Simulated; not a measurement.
# Si4Cu4Tb3, a composed functional: a self-consistent calculation at fixed positions

Program: an electronic-structure code (development build), plane waves with its own PAW datasets. The cell is strained, with displaced atoms. It was generated, and needn't be a real material.

## Input

Lengths are in Å, energies in eV and positions fractional. Keys for the starting density, mixing and convergence are left out.

```yaml
crystal:
  lattice:
    - [0.015419, -0.055297, 4.124247]
    - [-0.080014, -6.428993, 0.087541]
    - [6.694512, 3.326035, -2.080301]
  atoms:
    - { symbol: Si, position: [0.186521, 0.750869, 0.459599] }
    - { symbol: Si, position: [0.801284, 0.314885, 0.571938] }
    - { symbol: Cu, position: [0.376209, 0.157232, 0.666951] }
    - { symbol: Cu, position: [0.655237, 0.841282, 0.331256] }
    - { symbol: Cu, position: [0.348449, 0.534714, 0.664126] }
    - { symbol: Cu, position: [0.696935, 0.468753, 0.353761] }
    - { symbol: Si, position: [0.498179, 0.8555, 0.996995] }
    - { symbol: Si, position: [0.516322, 0.155067, 0.001203] }
    - { symbol: Tb, position: [0.115315, 0.125108, 0.224296] }
    - { symbol: Tb, position: [0.887523, 0.874638, 0.739294] }
    - { symbol: Tb, position: [0.004096, 0.479105, 0.995915] }
kpoints:
  mp_grid: { grid: [5, 3, 3], shift: [0.5, 0.5, 0.0] }
magnetization:
  spin_polarized: false
scf:
  occupations: { method: methfessel_paxton, width: 0.0617 }
hamiltonian:
  pseudopotentials: { kind: paw }
  xc: { exchange: r2scan, correlation: pbesol }
basis:
  ecutwfc: 500
```

## Result

- Free energy: -59000.8894 eV per cell, -5363.7172 eV per atom (its zero depends on the PAW datasets)
- Energy extrapolated to zero smearing: -59000.8894 eV per cell
- Valence electrons: 149
- k-points at the start of the run: 23
- Spin: not polarised

Electrons near each atom are the smooth valence density's integral over a sphere (radii in Å: Si 1.40, Cu 1.40, Tb 1.40). The spheres may overlap, only waves up to 11 Å⁻¹ are summed, and the values aren't ionic charges.

| Atom | Electrons |
|---|---|
| Si 1 | 3.67 |
| Si 2 | 3.61 |
| Cu 3 | 18.83 |
| Cu 4 | 18.74 |
| Cu 5 | 18.94 |
| Cu 6 | 18.93 |
| Si 7 | 4.17 |
| Si 8 | 4.24 |
| Tb 9 | 17.03 |
| Tb 10 | 17.04 |
| Tb 11 | 16.79 |

Long-wave Fourier components of the smooth valence density, as its integral over the cell times exp(-iG·r), in electrons:

| h k l | d, Å | Re | Im |
|---|---|---|---|
| 0 0 1 | 6.660 | -18.9 | 2.30 |
| 0 1 -1 | 5.846 | 0.70 | -3.32 |
| 0 1 0 | 5.731 | -5.93 | -1.50 |
| 1 0 0 | 3.948 | -3.12 | 3.88 |
| 1 0 -1 | 3.930 | 1.95 | -0.38 |
| 0 1 -2 | 3.697 | -6.46 | 3.15 |
| 0 1 1 | 3.611 | -0.46 | -5.42 |
| 1 1 -1 | 3.514 | 34.9 | -6.54 |
| 1 -1 0 | 3.428 | 24.9 | -1.05 |
| 0 0 2 | 3.330 | -33.5 | -4.35 |
| 0 2 -1 | 3.213 | -5.65 | -1.69 |
| 1 1 -2 | 3.117 | -26.5 | -0.69 |
| 1 1 0 | 3.099 | -20.3 | -1.59 |
| 1 -1 1 | 3.073 | -15.7 | 5.45 |

This state isn't known to be the ground state.
